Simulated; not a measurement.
# NbRbF6, r2SCAN: a self-consistent calculation at fixed positions

Program: an electronic-structure code (development build), plane waves with its own PAW datasets. The cell is a known structure type with other elements put in, at an estimated volume. It was generated, and needn't be a real material.

## Input

Lengths are in Å, energies in eV and positions fractional. Keys for the starting density, mixing and convergence are left out.

```yaml
crystal:
  lattice:
    - [0.0, 6.061024, 0.0]
    - [6.061024, 0.0, 0.0]
    - [3.030512, 3.030512, -4.623825]
  atoms:
    - { symbol: Nb, position: [0.0, 0.0, 0.0] }
    - { symbol: Rb, position: [0.5, 0.5, 0.0] }
    - { symbol: F, position: [0.244, 0.244, 0.0] }
    - { symbol: F, position: [0.244, 0.756, 0.0] }
    - { symbol: F, position: [0.756, 0.756, 0.0] }
    - { symbol: F, position: [0.756, 0.244, 0.0] }
    - { symbol: F, position: [0.216, 0.216, 0.568] }
    - { symbol: F, position: [0.784, 0.784, 0.432] }
kpoints:
  mp_grid: { grid: [4, 4, 4], shift: [0.0, 0.0, 0.5] }
magnetization:
  spin_polarized: true
  magnetic_field: -279.4
scf:
  occupations: { method: fermi_dirac }
hamiltonian:
  pseudopotentials: { kind: paw }
  xc: r2scan
basis:
  ecutwfc: 500
```

## Result

- Free energy: -12705.4727 eV per cell, -1588.1841 eV per atom (its zero depends on the PAW datasets)
- Energy extrapolated to zero smearing: -12705.4727 eV per cell
- Valence electrons: 64
- k-points at the start of the run: 32 (the crystal's symmetry wasn't imposed)
- Spin: collinear, with every site's spin moment under 0.01 μB

Electrons near each atom are the smooth valence density's integral over a sphere (radii in Å: Nb 1.40, Rb 1.40, F 0.96). The spheres may overlap, only waves up to 11 Å⁻¹ are summed, and the values aren't ionic charges.

| Atom | Electrons |
|---|---|
| Nb 1 | 11.08 |
| Rb 2 | 7.84 |
| F 3 | 6.71 |
| F 4 | 6.71 |
| F 5 | 6.71 |
| F 6 | 6.71 |
| F 7 | 6.69 |
| F 8 | 6.69 |

Long-wave Fourier components of the smooth valence density, as its integral over the cell times exp(-iG·r), in electrons:

| h k l | d, Å | Re | Im |
|---|---|---|---|
| 0 1 0 | 5.069 | 6.55 | 0.00 |
| 1 0 0 | 5.069 | 6.55 | 0.00 |
| 0 1 1 | 5.069 | 6.55 | 0.00 |
| 1 0 1 | 5.069 | 6.55 | 0.00 |
| 0 0 1 | 4.624 | 29.2 | 0.00 |
| 1 1 1 | 4.286 | 27.1 | 0.00 |
| 1 -1 0 | 4.286 | 27.1 | 0.00 |
| 1 1 0 | 3.143 | 1.06 | 0.00 |
| 1 -1 1 | 3.143 | 1.06 | 0.00 |
| 1 -1 -1 | 3.143 | 1.06 | 0.00 |
| 1 1 2 | 3.143 | 1.06 | 0.00 |
| 0 2 1 | 3.030 | -0.21 | 0.00 |
| 2 0 1 | 3.030 | -0.21 | 0.00 |
| 0 1 -1 | 2.748 | -3.33 | 0.00 |

This state isn't known to be the ground state.
